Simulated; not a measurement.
# C3H4, r2SCAN: a self-consistent calculation at fixed positions

Program: an electronic-structure code (development build), plane waves with its own PAW datasets. The system is an isolated atom, molecule or cluster in a periodic box.

## Input

Lengths are in Å, energies in eV and positions fractional. Keys for the starting density, mixing and convergence are left out.

```yaml
crystal:
  lattice:
    - [10.144917, 0.0, 0.0]
    - [0.0, 11.480255, 0.0]
    - [0.0, 0.0, 11.94485]
  atoms:
    - { symbol: C, position: [0.510569261, 0.444030586, 0.597596234], spin: 1.0 }
    - { symbol: C, position: [0.526134214, 0.48448378, 0.471817056] }
    - { symbol: C, position: [0.563854492, 0.585799078, 0.443830602], spin: 1.0 }
    - { symbol: H, position: [0.507113531, 0.522731469, 0.64326637] }
    - { symbol: H, position: [0.424450045, 0.387868406, 0.604715004] }
    - { symbol: H, position: [0.500371229, 0.420441422, 0.409160638] }
    - { symbol: H, position: [0.575549955, 0.612131594, 0.35673363] }
kpoints:
  mp_grid: { grid: [1, 1, 1], shift: [0.0, 0.0, 0.0] }
magnetization:
  spin_polarized: true
scf:
  occupations: { method: gaussian, width: 0.1046 }
hamiltonian:
  pseudopotentials: { kind: paw }
  xc: r2scan
basis:
  ecutwfc: 500
```

## Result

- Free energy: -814.2040 eV per cell, -116.3149 eV per atom (its zero depends on the PAW datasets)
- Energy extrapolated to zero smearing: -814.2040 eV per cell
- Valence electrons: 16
- k-points at the start of the run: 1
- Spin: collinear
- Total spin moment of the cell: about 2.0 μB

Electrons near each atom are the smooth valence density's integral over a sphere (radii in Å: C 1.06, H 0.66). The spheres may overlap, only waves up to 11 Å⁻¹ are summed, and the values aren't ionic charges. The spin moments are the program's own, from other spheres that don't overlap.

| Atom | Electrons | Spin moment, μB |
|---|---|---|
| C 1 | 4.18 | 0.17 |
| C 2 | 4.67 | -0.04 |
| C 3 | 4.30 | 0.24 |
| H 4 | 0.92 | 0.00 |
| H 5 | 0.87 | 0.00 |
| H 6 | 0.87 | 0.03 |
| H 7 | 0.86 | 0.02 |

Long-wave Fourier components of the smooth valence density, as its integral over the cell times exp(-iG·r), in electrons:

| h k l | d, Å | Re | Im |
|---|---|---|---|
| 0 0 1 | 11.945 | -13.4 | 0.34 |
| 0 1 0 | 11.480 | -14.0 | -0.03 |
| 1 0 0 | 10.145 | -14.6 | 2.46 |
| 0 1 1 | 8.277 | 13.7 | -0.48 |
| 0 1 -1 | 8.277 | 9.95 | 0.42 |
| 1 0 1 | 7.732 | 13.3 | -2.59 |
| 1 0 -1 | 7.732 | 11.3 | -1.70 |
| 1 1 0 | 7.602 | 11.8 | -1.94 |
| 1 -1 0 | 7.602 | 14.0 | -2.32 |
| 1 1 1 | 6.413 | -12.3 | 2.62 |
| 1 1 -1 | 6.413 | -7.56 | 0.90 |
| 1 -1 1 | 6.413 | -10.9 | 2.17 |
| 1 -1 -1 | 6.413 | -12.6 | 1.76 |
| 0 0 2 | 5.972 | 7.37 | 0.12 |

This state isn't known to be the ground state.
